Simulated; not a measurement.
# ScHg, PBE: a self-consistent calculation at fixed positions

Program: an electronic-structure code (development build), plane waves with its own PAW datasets. The cell is a known structure type with other elements put in, then strained and with its atoms displaced. It was generated, and needn't be a real material.

## Input

Lengths are in Å, energies in eV and positions fractional. Keys for the starting density, mixing and convergence are left out.

```yaml
crystal:
  lattice:
    - [3.590256, -0.032956, 0.028928]
    - [-0.032956, 3.49838, 0.002635]
    - [0.028928, 0.002635, 3.62002]
  atoms:
    - { symbol: Sc, position: [0.490588, 0.534254, 0.524977] }
    - { symbol: Hg, position: [0.988249, 0.974868, 0.02798] }
kpoints:
  mp_grid: { grid: [5, 5, 5], shift: [0.0, 0.5, 0.0] }
magnetization:
  spin_polarized: false
scf:
  occupations: { method: fermi_dirac, width: 0.0154 }
  lower_state_search: "off"
hamiltonian:
  pseudopotentials: { kind: paw }
  xc: pbe
basis:
  ecutwfc: 420
```

## Result

- Free energy: -15950.0495 eV per cell, -7975.0247 eV per atom (its zero depends on the PAW datasets)
- Energy extrapolated to zero smearing: -15950.0480 eV per cell
- Valence electrons: 31
- k-points at the start of the run: 63
- Spin: not polarised

Electrons near each atom are the smooth valence density's integral over a sphere (radii in Å: Sc 1.40, Hg 1.40). The spheres may overlap, only waves up to 11 Å⁻¹ are summed, and the values aren't ionic charges.

| Atom | Electrons |
|---|---|
| Sc 1 | 9.39 |
| Hg 2 | 18.68 |

Long-wave Fourier components of the smooth valence density, as its integral over the cell times exp(-iG·r), in electrons:

| h k l | d, Å | Re | Im |
|---|---|---|---|
| 0 0 1 | 3.620 | 6.98 | -1.38 |
| 1 0 0 | 3.589 | 7.05 | 0.63 |
| 0 1 0 | 3.498 | 6.96 | 3.74 |
| 1 0 1 | 2.570 | 16.1 | -1.62 |
| 1 -1 0 | 2.529 | 15.6 | 0.55 |
| 1 0 -1 | 2.529 | 15.4 | 3.75 |
| 0 1 1 | 2.518 | 15.4 | -2.11 |
| 0 1 -1 | 2.513 | 15.2 | 3.13 |
| 1 1 0 | 2.482 | 15.2 | 1.56 |
| 1 -1 1 | 2.083 | 3.56 | -2.62 |
| 1 -1 -1 | 2.063 | 4.11 | -1.06 |
| 1 1 1 | 2.059 | 3.92 | 1.78 |
| 1 1 -1 | 2.035 | 3.01 | 3.12 |
| 0 0 2 | 1.810 | 9.45 | -3.33 |

This state isn't known to be the ground state.
